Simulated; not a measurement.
# O6B2Ti2, r2SCAN: a self-consistent calculation at fixed positions

Program: an electronic-structure code (development build), plane waves with its own PAW datasets. The cell is a crystal's, with a point defect. It was generated, and needn't be a real material.

## Input

Lengths are in Å, energies in eV and positions fractional. Keys for the starting density, mixing and convergence are left out.

```yaml
crystal:
  lattice:
    - [2.334487, 4.039669, 0.0098]
    - [-2.352945, 4.050325, 0.113709]
    - [-0.10467, -2.62061, 5.029551]
  atoms:
    - { symbol: O, position: [0.963715, 0.239552, 0.739705] }
    - { symbol: O, position: [0.54412, 0.945442, 0.751615] }
    - { symbol: O, position: [0.247816, 0.55218, 0.745265] }
    - { symbol: O, position: [0.05213, 0.752634, 0.256441] }
    - { symbol: O, position: [0.453097, 0.037786, 0.250337] }
    - { symbol: B, position: [0.746943, 0.47039, 0.246053] }
    - { symbol: Ti, position: [0.999965, 0.009997, 0.996872] }
    - { symbol: Ti, position: [0.502767, 0.513054, 0.512807] }
    - { symbol: B, position: [0.258012, 0.263748, 0.750665] }
    - { symbol: O, position: [0.758037, 0.7451, 0.256983] }
kpoints:
  mp_grid: { grid: [5, 5, 4], shift: [0.5, 0.0, 0.5] }
magnetization:
  spin_polarized: false
scf:
  occupations: { method: fermi_dirac, width: 0.0872 }
  lower_state_search: "off"
hamiltonian:
  pseudopotentials: { kind: paw }
  xc: r2scan
total_charge: 2
basis:
  ecutwfc: 500
```

## Result

- Free energy: -8751.2907 eV per cell, -875.1291 eV per atom (its zero depends on the PAW datasets)
- Energy extrapolated to zero smearing: -8751.2712 eV per cell
- Valence electrons: 64
- k-points at the start of the run: 50
- Spin: not polarised

Electrons near each atom are the smooth valence density's integral over a sphere (radii in Å: O 0.95, B 1.15, Ti 1.40). The spheres may overlap, only waves up to 11 Å⁻¹ are summed, and the values aren't ionic charges.

| Atom | Electrons |
|---|---|
| O 1 | 5.85 |
| O 2 | 5.81 |
| O 3 | 5.89 |
| O 4 | 5.76 |
| O 5 | 5.72 |
| B 6 | 3.90 |
| Ti 7 | 10.87 |
| Ti 8 | 10.96 |
| B 9 | 5.04 |
| O 10 | 6.12 |

Long-wave Fourier components of the smooth valence density, as its integral over the cell times exp(-iG·r), in electrons:

| h k l | d, Å | Re | Im |
|---|---|---|---|
| 0 0 1 | 5.065 | -0.83 | 1.25 |
| 0 1 0 | 3.975 | 3.11 | 4.93 |
| 1 0 0 | 3.889 | 0.21 | -0.46 |
| 1 1 -1 | 3.879 | -2.85 | -4.47 |
| 1 1 0 | 3.615 | 5.31 | 1.11 |
| 1 0 -1 | 3.606 | 8.29 | 0.44 |
| 0 1 -1 | 3.504 | 5.13 | 1.86 |
| 0 1 1 | 2.850 | 22.7 | -4.13 |
| 1 0 1 | 2.739 | 18.3 | -0.58 |
| 1 1 -2 | 2.728 | 22.3 | -2.04 |
| 0 0 2 | 2.533 | -12.9 | -0.84 |
| 1 1 1 | 2.465 | 2.36 | 3.99 |
| 1 0 -2 | 2.457 | 0.23 | -0.08 |
| 0 1 -2 | 2.373 | -1.38 | -5.10 |

This state isn't known to be the ground state.
